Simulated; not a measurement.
# CuAg2I4, B3LYP: a self-consistent calculation at fixed positions

Program: an electronic-structure code (development build), plane waves with its own PAW datasets. The cell is a crystal's, with a point defect. It was generated, and needn't be a real material.

## Input

Lengths are in Å, energies in eV and positions fractional. Keys for the starting density, mixing and convergence are left out.

```yaml
crystal:
  lattice:
    - [-0.117017, 6.376356, -0.022674]
    - [6.257523, -0.117017, -0.129774]
    - [3.200016, 3.152342, -6.322009]
  atoms:
    - { symbol: Cu, position: [0.006791, 0.998997, 0.99856] }
    - { symbol: Ag, position: [0.498091, 0.491383, 0.005391] }
    - { symbol: I, position: [0.373987, 0.396264, 0.732994] }
    - { symbol: I, position: [0.616154, 0.109993, 0.26069] }
    - { symbol: I, position: [0.886597, 0.876698, 0.735917] }
    - { symbol: I, position: [0.128091, 0.621928, 0.263957] }
    - { symbol: Ag, position: [0.756497, 0.247355, 0.499834] }
kpoints:
  mp_grid: { grid: [2, 2, 2], shift: [0, 0, 0] }
magnetization:
  spin_polarized: false
scf:
  occupations: { method: methfessel_paxton, width: 0.0288 }
hamiltonian:
  pseudopotentials: { kind: paw }
  xc: b3lyp
total_charge: 1
basis:
  ecutwfc: 420
```

## Result

The hybrid ran on the mesh above. Its free energy and density were then corrected to a 3×4×3 mesh, by adding the change that a BLYP run showed between the two meshes.

- Free energy: -51960.1963 eV per cell, -7422.8852 eV per atom (its zero depends on the PAW datasets)
- Valence electrons: 124
- k-points at the start of the run: 8
- Spin: not polarised

Electrons near each atom are the smooth valence density's integral over a sphere (radii in Å: Cu 1.40, Ag 1.40, I 1.40). The spheres may overlap, only waves up to 11 Å⁻¹ are summed, and the values aren't ionic charges.

| Atom | Electrons |
|---|---|
| Cu 1 | 18.11 |
| Ag 2 | 17.98 |
| I 3 | 15.01 |
| I 4 | 14.99 |
| I 5 | 15.01 |
| I 6 | 15.02 |
| Ag 7 | 18.04 |

Long-wave Fourier components of the smooth valence density, as its integral over the cell times exp(-iG·r), in electrons:

| h k l | d, Å | Re | Im |
|---|---|---|---|
| 0 0 1 | 6.242 | 12.5 | -0.48 |
| 1 0 1 | 5.695 | 0.05 | -14.8 |
| 0 1 1 | 5.684 | 0.33 | 14.5 |
| 1 0 0 | 5.657 | 1.42 | 14.1 |
| 0 1 0 | 5.498 | 0.61 | -15.2 |
| 1 -1 0 | 4.548 | 16.5 | 1.46 |
| 1 1 1 | 4.381 | 16.3 | 0.53 |
| 1 -1 -1 | 3.719 | 44.0 | -49.0 |
| 1 1 2 | 3.647 | 44.4 | -47.0 |
| 1 -1 1 | 3.634 | 43.5 | 43.5 |
| 0 1 2 | 3.532 | 1.56 | -14.7 |
| 1 1 0 | 3.529 | 44.1 | 45.4 |
| 1 0 2 | 3.498 | 2.10 | 15.7 |
| 1 0 -1 | 3.471 | 0.90 | -16.0 |

This state isn't known to be the ground state.
